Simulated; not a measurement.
# TmB2, r2SCAN: a self-consistent calculation at fixed positions

Program: an electronic-structure code (development build), plane waves with its own PAW datasets. The cell is a known structure type with other elements put in, then strained and with its atoms displaced. It was generated, and needn't be a real material.

## Input

Lengths are in Å, energies in eV and positions fractional. Keys for the starting density, mixing and convergence are left out.

```yaml
crystal:
  lattice:
    - [1.6637, 2.852126, -0.00183]
    - [-1.569251, 2.797596, 0.0469]
    - [-0.056803, 0.030331, 3.818779]
  atoms:
    - { symbol: Tm, position: [0.005482, 0.982993, 0.992115] }
    - { symbol: B, position: [0.390275, 0.280563, 0.501474] }
    - { symbol: B, position: [0.617409, 0.67296, 0.513285] }
kpoints:
  mp_grid: { grid: [6, 6, 5], shift: [0.0, 0.0, 0.0] }
magnetization:
  spin_polarized: false
scf:
  occupations: { method: cold, width: 0.1413 }
hamiltonian:
  pseudopotentials: { kind: paw }
  xc: r2scan
basis:
  ecutwfc: 500
```

## Result

- Free energy: -13236.1861 eV per cell, -4412.0620 eV per atom (its zero depends on the PAW datasets)
- Energy extrapolated to zero smearing: -13236.1885 eV per cell
- Valence electrons: 29
- k-points at the start of the run: 92
- Spin: not polarised

Electrons near each atom are the smooth valence density's integral over a sphere (radii in Å: Tm 1.40, B 1.15). The spheres may overlap, only waves up to 11 Å⁻¹ are summed, and the values aren't ionic charges.

| Atom | Electrons |
|---|---|
| Tm 1 | 21.14 |
| B 2 | 3.08 |
| B 3 | 3.10 |

Long-wave Fourier components of the smooth valence density, as its integral over the cell times exp(-iG·r), in electrons:

| h k l | d, Å | Re | Im |
|---|---|---|---|
| 0 0 1 | 3.817 | 14.0 | 1.07 |
| 1 0 0 | 2.846 | 13.2 | -0.48 |
| 1 1 0 | 2.823 | 14.2 | 0.98 |
| 0 1 0 | 2.764 | 14.1 | 1.48 |
| 1 0 -1 | 2.302 | 14.4 | -1.06 |
| 1 1 1 | 2.288 | 13.6 | 1.63 |
| 0 1 1 | 2.276 | 13.3 | 2.06 |
| 1 0 1 | 2.262 | 14.1 | 0.10 |
| 1 1 -1 | 2.252 | 13.4 | 0.39 |
| 0 1 -1 | 2.203 | 13.1 | 0.83 |
| 0 0 2 | 1.909 | 11.6 | 1.01 |
| 2 1 0 | 1.651 | 9.53 | 0.38 |
| 1 -1 0 | 1.615 | 9.08 | -1.30 |
| 1 2 0 | 1.603 | 8.77 | 1.59 |

This state isn't known to be the ground state.
